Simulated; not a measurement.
# TbBi, r2SCAN with spin-orbit coupling: a self-consistent calculation at fixed positions

Program: an electronic-structure code (development build), plane waves with its own PAW datasets. The cell is a known structure type with other elements put in, then strained and with its atoms displaced. It was generated, and needn't be a real material.

## Input

Lengths are in Å, energies in eV and positions fractional. Keys for the starting density, mixing and convergence are left out.

```yaml
crystal:
  lattice:
    - [-3.2e-05, 3.277522, 3.277535]
    - [3.277367, 6.3e-05, 3.27744]
    - [3.277379, 3.277439, 5.1e-05]
  atoms:
    - { symbol: Tb, position: [0.004659, 0.001831, 0.014704], spin: 6, spin_axis: [0.7071, 0.70711, 1.0e-05] }
    - { symbol: Bi, position: [0.507533, 0.477031, 0.550515] }
kpoints:
  mp_grid: { grid: [5, 5, 5], shift: [0.0, 0.0, 0.0] }
magnetization:
  noncollinear: true
  spin_orbit: true
scf:
  occupations: { method: fermi_dirac }
hamiltonian:
  pseudopotentials: { kind: paw_fr }
  xc: r2scan
basis:
  ecutwfc: 500
```

## Result

- Free energy: -22316.8322 eV per cell, -11158.4161 eV per atom (its zero depends on the PAW datasets)
- Energy extrapolated to zero smearing: -22316.8109 eV per cell
- Valence electrons: 34
- k-points at the start of the run: 125
- Spin: spinor wavefunctions
- Total spin moment of the cell: about (4.1, 4.1, 0.0) μB

Electrons near each atom are the smooth valence density's integral over a sphere (radii in Å: Tb 1.40, Bi 1.40). The spheres may overlap, only waves up to 11 Å⁻¹ are summed, and the values aren't ionic charges. The spin moments are the program's own, under a smooth weight round each atom that overlaps its neighbours', so an atom can show some of a neighbour's spin and they needn't add up to the total.

| Atom | Electrons | Spin moment (x, y, z), μB |
|---|---|---|
| Tb 1 | 16.57 | 3.99, 3.99, 0.00 |
| Bi 2 | 13.08 | -0.02, -0.02, 0.00 |

Long-wave Fourier components of the smooth valence density, as its integral over the cell times exp(-iG·r), in electrons:

| h k l | d, Å | Re | Im |
|---|---|---|---|
| 1 0 0 | 3.784 | 3.44 | 0.08 |
| 1 1 1 | 3.784 | 3.55 | 0.40 |
| 0 0 1 | 3.784 | 3.87 | 1.88 |
| 0 1 0 | 3.784 | 3.53 | -1.59 |
| 1 1 0 | 3.277 | 20.9 | 0.35 |
| 1 0 1 | 3.277 | 20.3 | -4.59 |
| 0 1 1 | 3.277 | 20.7 | -2.77 |
| 2 1 1 | 2.318 | 14.4 | -2.95 |
| 1 0 -1 | 2.317 | 14.5 | 2.06 |
| 1 -1 0 | 2.317 | 14.6 | -1.22 |
| 1 1 2 | 2.317 | 13.7 | -4.89 |
| 1 2 1 | 2.317 | 14.6 | -1.74 |
| 0 1 -1 | 2.317 | 14.1 | 3.21 |
| 2 1 0 | 1.976 | 3.40 | -0.72 |

This state isn't known to be the ground state. An open f shell has many self-consistent states, and a run often ends in a higher one.
